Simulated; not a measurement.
# Rb3Cl6Sc, a composed functional: a self-consistent calculation at fixed positions

Program: an electronic-structure code (development build), plane waves with its own PAW datasets. The cell is a slab in vacuum. It was generated, and needn't be a real material.

## Input

Lengths are in Å, energies in eV and positions fractional. Keys for the starting density, mixing and convergence are left out.

```yaml
crystal:
  lattice:
    - [7.356976, 0.0, 0.0]
    - [3.770094, -6.351228, 0.0]
    - [0.0, 0.0, 14.390439]
  atoms:
    - { symbol: Rb, position: [0.465483, 0.572602, 0.368194] }
    - { symbol: Rb, position: [0.817878, 0.898869, 0.163136] }
    - { symbol: Rb, position: [0.518864, 0.547826, 0.053845] }
    - { symbol: Cl, position: [0.335075, 0.89817, 0.152157] }
    - { symbol: Cl, position: [0.042636, 0.03505, 0.355461] }
    - { symbol: Cl, position: [0.058576, 0.50391, 0.350831] }
    - { symbol: Cl, position: [0.32358, 0.355588, 0.161104] }
    - { symbol: Cl, position: [0.882424, 0.37059, 0.165933] }
    - { symbol: Cl, position: [0.47565, 0.038256, 0.369036] }
    - { symbol: Sc, position: [0.197561, 0.179413, 0.284015] }
kpoints:
  mp_grid: { grid: [3, 3, 1], shift: [0.0, 0.0, 0.0] }
magnetization:
  spin_polarized: false
scf:
  occupations: { method: fermi_dirac, width: 0.0802 }
  lower_state_search: "off"
hamiltonian:
  pseudopotentials: { kind: paw }
  xc: { exchange: { rpbe: 0.53, slater: 0.47 }, correlation: pbe }
basis:
  ecutwfc: 420
```

## Result

- Free energy: -18077.9324 eV per cell, -1807.7932 eV per atom (its zero depends on the PAW datasets)
- Energy extrapolated to zero smearing: -18077.9324 eV per cell
- Valence electrons: 80
- k-points at the start of the run: 5
- Spin: not polarised

Electrons near each atom are the smooth valence density's integral over a sphere (radii in Å: Rb 1.40, Cl 1.28, Sc 1.40). The spheres may overlap, only waves up to 11 Å⁻¹ are summed, and the values aren't ionic charges.

| Atom | Electrons |
|---|---|
| Rb 1 | 7.43 |
| Rb 2 | 7.42 |
| Rb 3 | 7.55 |
| Cl 4 | 6.26 |
| Cl 5 | 6.31 |
| Cl 6 | 6.27 |
| Cl 7 | 6.22 |
| Cl 8 | 6.23 |
| Cl 9 | 6.33 |
| Sc 10 | 10.18 |

Long-wave Fourier components of the smooth valence density, as its integral over the cell times exp(-iG·r), in electrons:

| h k l | d, Å | Re | Im |
|---|---|---|---|
| 0 0 1 | 14.390 | 2.53 | -60.3 |
| 0 0 2 | 7.195 | -19.0 | 1.09 |
| 1 1 0 | 6.406 | -3.17 | -10.9 |
| 0 1 0 | 6.351 | -0.91 | -7.25 |
| 1 0 0 | 6.326 | -3.87 | -14.5 |
| 1 1 1 | 5.852 | -2.82 | 6.46 |
| 1 1 -1 | 5.852 | 13.1 | -7.22 |
| 0 1 1 | 5.811 | -13.6 | -0.21 |
| 0 1 -1 | 5.811 | 2.97 | 5.60 |
| 1 0 1 | 5.791 | -17.6 | 4.15 |
| 1 0 -1 | 5.791 | 7.70 | 7.60 |
| 0 0 3 | 4.797 | 5.17 | -12.6 |
| 1 1 2 | 4.785 | 13.8 | 0.04 |
| 1 1 -2 | 4.785 | 9.25 | 5.67 |

This state isn't known to be the ground state.
